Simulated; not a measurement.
# Cr6Yb2B2, PBE: a self-consistent calculation at fixed positions

Program: an electronic-structure code (development build), plane waves with its own PAW datasets. The cell is a known structure type with other elements put in, at an estimated volume. It was generated, and needn't be a real material.

## Input

Lengths are in Å, energies in eV and positions fractional. Keys for the starting density, mixing and convergence are left out.

```yaml
crystal:
  lattice:
    - [3.99674468, 3.99674468, 0.0]
    - [0.0, 3.99674468, 3.99674468]
    - [3.99674468, 0.0, 3.99674468]
  atoms:
    - { symbol: Cr, position: [0.0, 0.5, 0.0] }
    - { symbol: Cr, position: [0.5, 0.0, 0.5] }
    - { symbol: Cr, position: [0.0, 0.0, 0.5] }
    - { symbol: Cr, position: [0.5, 0.5, 0.0] }
    - { symbol: Cr, position: [0.0, 0.5, 0.5] }
    - { symbol: Cr, position: [0.5, 0.0, 0.0] }
    - { symbol: Yb, position: [0.0, 0.0, 0.0] }
    - { symbol: Yb, position: [0.5, 0.5, 0.5] }
    - { symbol: B, position: [0.25, 0.25, 0.25] }
    - { symbol: B, position: [0.75, 0.75, 0.75] }
kpoints:
  mp_grid: { grid: [4, 4, 4], shift: [0.0, 0.0, 0.0] }
magnetization:
  spin_polarized: false
scf:
  occupations: { method: fermi_dirac }
hamiltonian:
  pseudopotentials: { kind: paw }
  xc: pbe
basis:
  ecutwfc: 420
```

## Result

- Free energy: -48163.4963 eV per cell, -4816.3496 eV per atom (its zero depends on the PAW datasets)
- Energy extrapolated to zero smearing: -48163.2418 eV per cell
- Valence electrons: 138
- k-points at the start of the run: 8
- Spin: not polarised

Electrons near each atom are the smooth valence density's integral over a sphere (radii in Å: Cr 1.40, Yb 1.40, B 1.15). The spheres may overlap, only waves up to 11 Å⁻¹ are summed, and the values aren't ionic charges.

| Atom | Electrons |
|---|---|
| Cr 1 | 13.84 |
| Cr 2 | 13.84 |
| Cr 3 | 13.84 |
| Cr 4 | 13.84 |
| Cr 5 | 13.84 |
| Cr 6 | 13.84 |
| Yb 7 | 22.42 |
| Yb 8 | 22.42 |
| B 9 | 3.64 |
| B 10 | 3.64 |

Long-wave Fourier components of the smooth valence density, as its integral over the cell times exp(-iG·r), in electrons:

| h k l | d, Å | Re | Im |
|---|---|---|---|
| 0 1 1 | 3.997 | 11.9 | 0.00 |
| 1 0 1 | 3.997 | 11.9 | 0.00 |
| 1 1 0 | 3.997 | 11.9 | 0.00 |
| 0 1 -1 | 2.826 | 16.3 | 0.00 |
| 1 0 -1 | 2.826 | 16.3 | 0.00 |
| 1 1 2 | 2.826 | 16.3 | 0.00 |
| 1 -1 0 | 2.826 | 16.3 | 0.00 |
| 1 2 1 | 2.826 | 16.3 | 0.00 |
| 2 1 1 | 2.826 | 16.3 | 0.00 |
| 0 0 2 | 2.308 | 70.8 | 0.00 |
| 0 2 0 | 2.308 | 70.8 | 0.00 |
| 2 0 0 | 2.308 | 70.8 | 0.00 |
| 2 2 2 | 2.308 | 70.8 | 0.00 |
| 0 2 2 | 1.998 | 63.9 | 0.00 |

This state isn't known to be the ground state.
